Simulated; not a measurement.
# Ag5S4PI2, a composed functional: a self-consistent calculation at fixed positions

Program: an electronic-structure code (development build), plane waves with its own PAW datasets. The cell is a known structure type with other elements put in, at an estimated volume. It was generated, and needn't be a real material.

## Input

Lengths are in Å, energies in eV and positions fractional. Keys for the starting density, mixing and convergence are left out.

```yaml
crystal:
  lattice:
    - [-7.665119, 0.0, 0.0]
    - [0.0, 0.0, 6.490625]
    - [0.0, 5.75399, 3.245312]
  atoms:
    - { symbol: Ag, position: [0.5, 0.4009, 0.0] }
    - { symbol: Ag, position: [0.7793, 0.686, 0.3776] }
    - { symbol: Ag, position: [0.2207, 0.0636, 0.6224] }
    - { symbol: Ag, position: [0.2207, 0.686, 0.3776] }
    - { symbol: Ag, position: [0.7793, 0.0636, 0.6224] }
    - { symbol: S, position: [0.0, 0.4087, 0.7022] }
    - { symbol: S, position: [0.0, 0.1109, 0.2978] }
    - { symbol: P, position: [0.0, 0.4568, 0.0] }
    - { symbol: S, position: [0.2265, 0.6448, 0.0] }
    - { symbol: S, position: [0.7735, 0.6448, 0.0] }
    - { symbol: I, position: [0.5, 0.9399, 0.3446] }
    - { symbol: I, position: [0.5, 0.2845, 0.6554] }
kpoints:
  mp_grid: { grid: [3, 3, 3], shift: [0.0, 0.0, 0.5] }
magnetization:
  spin_polarized: false
scf:
  occupations: { method: fermi_dirac, width: 0.0468 }
  lower_state_search: "off"
hamiltonian:
  pseudopotentials: { kind: paw }
  xc: { exchange: r2scan, correlation: pbesol }
basis:
  ecutwfc: 500
```

## Result

- Free energy: -57536.4635 eV per cell, -4794.7053 eV per atom (its zero depends on the PAW datasets)
- Energy extrapolated to zero smearing: -57536.4635 eV per cell
- Valence electrons: 158
- k-points at the start of the run: 8
- Spin: not polarised

Electrons near each atom are the smooth valence density's integral over a sphere (radii in Å: Ag 1.40, S 1.32, P 1.39, I 1.40). The spheres may overlap, only waves up to 11 Å⁻¹ are summed, and the values aren't ionic charges.

| Atom | Electrons |
|---|---|
| Ag 1 | 18.03 |
| Ag 2 | 17.99 |
| Ag 3 | 17.99 |
| Ag 4 | 17.99 |
| Ag 5 | 17.99 |
| S 6 | 5.40 |
| S 7 | 5.40 |
| P 8 | 5.09 |
| S 9 | 5.42 |
| S 10 | 5.42 |
| I 11 | 15.24 |
| I 12 | 15.24 |

Long-wave Fourier components of the smooth valence density, as its integral over the cell times exp(-iG·r), in electrons:

| h k l | d, Å | Re | Im |
|---|---|---|---|
| 1 0 0 | 7.665 | -19.5 | 0.00 |
| 0 0 1 | 5.754 | -37.3 | 0.00 |
| 0 1 0 | 5.653 | 4.84 | 0.11 |
| 0 1 1 | 5.653 | 4.84 | 0.11 |
| 1 0 1 | 4.602 | -7.26 | 0.00 |
| 1 0 -1 | 4.602 | -7.26 | 0.00 |
| 1 1 0 | 4.550 | 2.40 | 15.5 |
| 1 1 1 | 4.550 | 2.40 | 15.5 |
| 1 -1 0 | 4.550 | 2.40 | -15.5 |
| 1 -1 -1 | 4.550 | 2.40 | -15.5 |
| 2 0 0 | 3.833 | -13.0 | 0.00 |
| 0 1 2 | 3.302 | -67.5 | -18.7 |
| 0 1 -1 | 3.302 | -67.5 | -18.7 |
| 0 2 1 | 3.245 | 1.98 | 40.7 |

This state isn't known to be the ground state.
